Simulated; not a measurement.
# Cu3Pt, r2SCAN: a self-consistent calculation at fixed positions

Program: an electronic-structure code (development build), plane waves with its own PAW datasets. The cell is a known structure type with other elements put in, at an estimated volume. It was generated, and needn't be a real material.

## Input

Lengths are in Å, energies in eV and positions fractional. Keys for the starting density, mixing and convergence are left out.

```yaml
crystal:
  lattice:
    - [3.8003, 0.0, 0.0]
    - [0.0, 3.8003, 0.0]
    - [0.0, 0.0, 3.8003]
  atoms:
    - { symbol: Cu, position: [0.0, 0.5, 0.5] }
    - { symbol: Cu, position: [0.5, 0.0, 0.5] }
    - { symbol: Cu, position: [0.5, 0.5, 0.0] }
    - { symbol: Pt, position: [0.0, 0.0, 0.0] }
kpoints:
  mp_grid: { grid: [5, 5, 5], shift: [0.0, 0.0, 0.0] }
magnetization:
  spin_polarized: false
scf:
  occupations: { method: fermi_dirac }
  lower_state_search: "off"
hamiltonian:
  pseudopotentials: { kind: paw }
  xc: r2scan
basis:
  ecutwfc: 500
```

## Result

- Free energy: -32430.9368 eV per cell, -8107.7342 eV per atom (its zero depends on the PAW datasets)
- Energy extrapolated to zero smearing: -32430.9146 eV per cell
- Valence electrons: 75
- k-points at the start of the run: 10
- Spin: not polarised

Electrons near each atom are the smooth valence density's integral over a sphere (radii in Å: Cu 1.40, Pt 1.40). The spheres may overlap, only waves up to 11 Å⁻¹ are summed, and the values aren't ionic charges.

| Atom | Electrons |
|---|---|
| Cu 1 | 18.68 |
| Cu 2 | 18.68 |
| Cu 3 | 18.68 |
| Pt 4 | 17.16 |

Long-wave Fourier components of the smooth valence density, as its integral over the cell times exp(-iG·r), in electrons:

| h k l | d, Å | Re | Im |
|---|---|---|---|
| 0 0 1 | 3.800 | -2.89 | 0.00 |
| 0 1 0 | 3.800 | -2.89 | 0.00 |
| 1 0 0 | 3.800 | -2.89 | 0.00 |
| 0 1 1 | 2.687 | -4.11 | 0.00 |
| 0 1 -1 | 2.687 | -4.11 | 0.00 |
| 1 0 1 | 2.687 | -4.11 | 0.00 |
| 1 0 -1 | 2.687 | -4.11 | 0.00 |
| 1 1 0 | 2.687 | -4.11 | 0.00 |
| 1 -1 0 | 2.687 | -4.11 | 0.00 |
| 1 1 1 | 2.194 | 44.0 | 0.00 |
| 1 1 -1 | 2.194 | 44.0 | 0.00 |
| 1 -1 1 | 2.194 | 44.0 | 0.00 |
| 1 -1 -1 | 2.194 | 44.0 | 0.00 |
| 0 0 2 | 1.900 | 38.6 | 0.00 |

This state isn't known to be the ground state.
